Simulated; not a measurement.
# Sr4As4Zn2, a composed functional: a self-consistent calculation at fixed positions

Program: an electronic-structure code (development build), plane waves with its own PAW datasets. The cell is a known structure type with other elements put in, at an estimated volume. It was generated, and needn't be a real material.

## Input

Lengths are in Å, energies in eV and positions fractional. Keys for the starting density, mixing and convergence are left out.

```yaml
crystal:
  lattice:
    - [0.0, 0.0, 6.420268]
    - [6.575842, -3.375524, 3.210134]
    - [6.575842, 3.375524, -3.210134]
  atoms:
    - { symbol: Sr, position: [0.30525, 0.05533, 0.66583] }
    - { symbol: Sr, position: [0.69475, 0.94467, 0.33417] }
    - { symbol: Sr, position: [0.19475, 0.66583, 0.05533] }
    - { symbol: Sr, position: [0.80525, 0.33417, 0.94467] }
    - { symbol: As, position: [0.2974, 0.81087, 0.40567] }
    - { symbol: As, position: [0.7026, 0.18913, 0.59433] }
    - { symbol: As, position: [0.2026, 0.40567, 0.81087] }
    - { symbol: As, position: [0.7974, 0.59433, 0.18913] }
    - { symbol: Zn, position: [0.25, 0.5, 0.5] }
    - { symbol: Zn, position: [0.75, 0.5, 0.5] }
kpoints:
  mp_grid: { grid: [2, 2, 2], shift: [0, 0, 0] }
magnetization:
  spin_polarized: false
scf:
  occupations: { method: fermi_dirac, width: 0.0249 }
hamiltonian:
  pseudopotentials: { kind: paw }
  xc:
    exchange: pbe
    correlation: pbe
    exx: { coeff: 0.323, omega: 0.232 }
basis:
  ecutwfc: 420
```

## Result

The hybrid ran on the mesh above. Its free energy and density were then corrected to a 4×3×3 mesh, by adding the change that a PBE run showed between the two meshes.

- Free energy: -40269.2511 eV per cell, -4026.9251 eV per atom (its zero depends on the PAW datasets)
- Valence electrons: 124
- k-points at the start of the run: 5
- Spin: not polarised

Electrons near each atom are the smooth valence density's integral over a sphere (radii in Å: Sr 1.40, As 1.40, Zn 1.40). The spheres may overlap, only waves up to 11 Å⁻¹ are summed, and the values aren't ionic charges.

| Atom | Electrons |
|---|---|
| Sr 1 | 7.98 |
| Sr 2 | 7.98 |
| Sr 3 | 7.98 |
| Sr 4 | 7.98 |
| As 5 | 14.13 |
| As 6 | 14.13 |
| As 7 | 14.13 |
| As 8 | 14.13 |
| Zn 9 | 11.36 |
| Zn 10 | 11.36 |

Long-wave Fourier components of the smooth valence density, as its integral over the cell times exp(-iG·r), in electrons:

| h k l | d, Å | Re | Im |
|---|---|---|---|
| 0 1 1 | 6.576 | 27.7 | 0.00 |
| 0 0 1 | 6.006 | -27.1 | 0.00 |
| 0 1 0 | 6.006 | -27.1 | 0.00 |
| 1 0 -2 | 3.798 | -22.0 | 0.00 |
| 1 1 1 | 3.798 | -22.0 | 0.00 |
| 1 2 0 | 3.798 | 22.0 | 0.00 |
| 1 -1 -1 | 3.798 | 22.0 | 0.00 |
| 0 1 2 | 3.677 | -18.9 | 0.00 |
| 0 2 1 | 3.677 | -18.9 | 0.00 |
| 0 1 -1 | 3.376 | -34.4 | 0.00 |
| 0 2 2 | 3.288 | -40.5 | 0.00 |
| 2 1 -1 | 3.210 | 44.8 | 0.00 |
| 0 0 2 | 3.003 | 12.3 | 0.00 |
| 0 2 0 | 3.003 | 12.3 | 0.00 |

This state isn't known to be the ground state.
